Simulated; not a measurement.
# Te2As4Zn2, a composed functional: a self-consistent calculation at fixed positions

Program: an electronic-structure code (development build), plane waves with its own PAW datasets. The cell is a known structure type with other elements put in, at an estimated volume. It was generated, and needn't be a real material.

## Input

Lengths are in Å, energies in eV and positions fractional. Keys for the starting density, mixing and convergence are left out.

```yaml
crystal:
  lattice:
    - [0.0, 6.049691, 0.0]
    - [6.049691, 0.0, 0.0]
    - [3.024846, 3.024846, -6.049691]
  atoms:
    - { symbol: Te, position: [0.5, 0.5, 0.0] }
    - { symbol: Te, position: [0.25, 0.75, 0.5] }
    - { symbol: As, position: [0.375, 0.362, 0.75] }
    - { symbol: As, position: [0.638, 0.125, 0.25] }
    - { symbol: As, position: [0.875, 0.888, 0.75] }
    - { symbol: As, position: [0.112, 0.625, 0.25] }
    - { symbol: Zn, position: [0.0, 0.0, 0.0] }
    - { symbol: Zn, position: [0.75, 0.25, 0.5] }
kpoints:
  mp_grid: { grid: [2, 2, 2], shift: [0, 0, 0] }
magnetization:
  spin_polarized: false
scf:
  occupations: { method: gaussian, width: 0.0567 }
hamiltonian:
  pseudopotentials: { kind: paw }
  xc:
    exchange: pbe
    correlation: pbe
    exx: { coeff: 0.25, omega: 0.139 }
basis:
  ecutwfc: 420
```

## Result

The hybrid ran on the mesh above. Its free energy and density were then corrected to a 4×4×3 mesh, by adding the change that a PBE run showed between the two meshes.

- Free energy: -40032.9364 eV per cell, -5004.1170 eV per atom (its zero depends on the PAW datasets)
- Valence electrons: 116
- k-points at the start of the run: 4
- Spin: not polarised

Electrons near each atom are the smooth valence density's integral over a sphere (radii in Å: Te 1.40, As 1.40, Zn 1.40). The spheres may overlap, only waves up to 11 Å⁻¹ are summed, and the values aren't ionic charges.

| Atom | Electrons |
|---|---|
| Te 1 | 14.07 |
| Te 2 | 14.07 |
| As 3 | 14.04 |
| As 4 | 14.04 |
| As 5 | 14.04 |
| As 6 | 14.04 |
| Zn 7 | 11.15 |
| Zn 8 | 11.15 |

Long-wave Fourier components of the smooth valence density, as its integral over the cell times exp(-iG·r), in electrons:

| h k l | d, Å | Re | Im |
|---|---|---|---|
| 0 1 0 | 5.411 | -1.06 | 1.06 |
| 0 1 1 | 5.411 | -1.06 | -1.06 |
| 1 0 0 | 5.411 | -1.06 | -1.06 |
| 1 0 1 | 5.411 | -1.06 | 1.06 |
| 1 1 2 | 3.493 | 39.1 | -43.9 |
| 1 -1 1 | 3.493 | 39.1 | 43.9 |
| 1 -1 -1 | 3.493 | 39.1 | -43.9 |
| 1 1 0 | 3.493 | 39.1 | 43.9 |
| 0 1 2 | 3.356 | -2.43 | 2.43 |
| 0 1 -1 | 3.356 | -2.42 | -2.42 |
| 1 0 2 | 3.356 | -2.43 | -2.43 |
| 1 0 -1 | 3.356 | -2.42 | 2.42 |
| 0 0 2 | 3.025 | -4.64 | 0.00 |
| 0 2 1 | 3.025 | -4.35 | 0.00 |

This state isn't known to be the ground state.
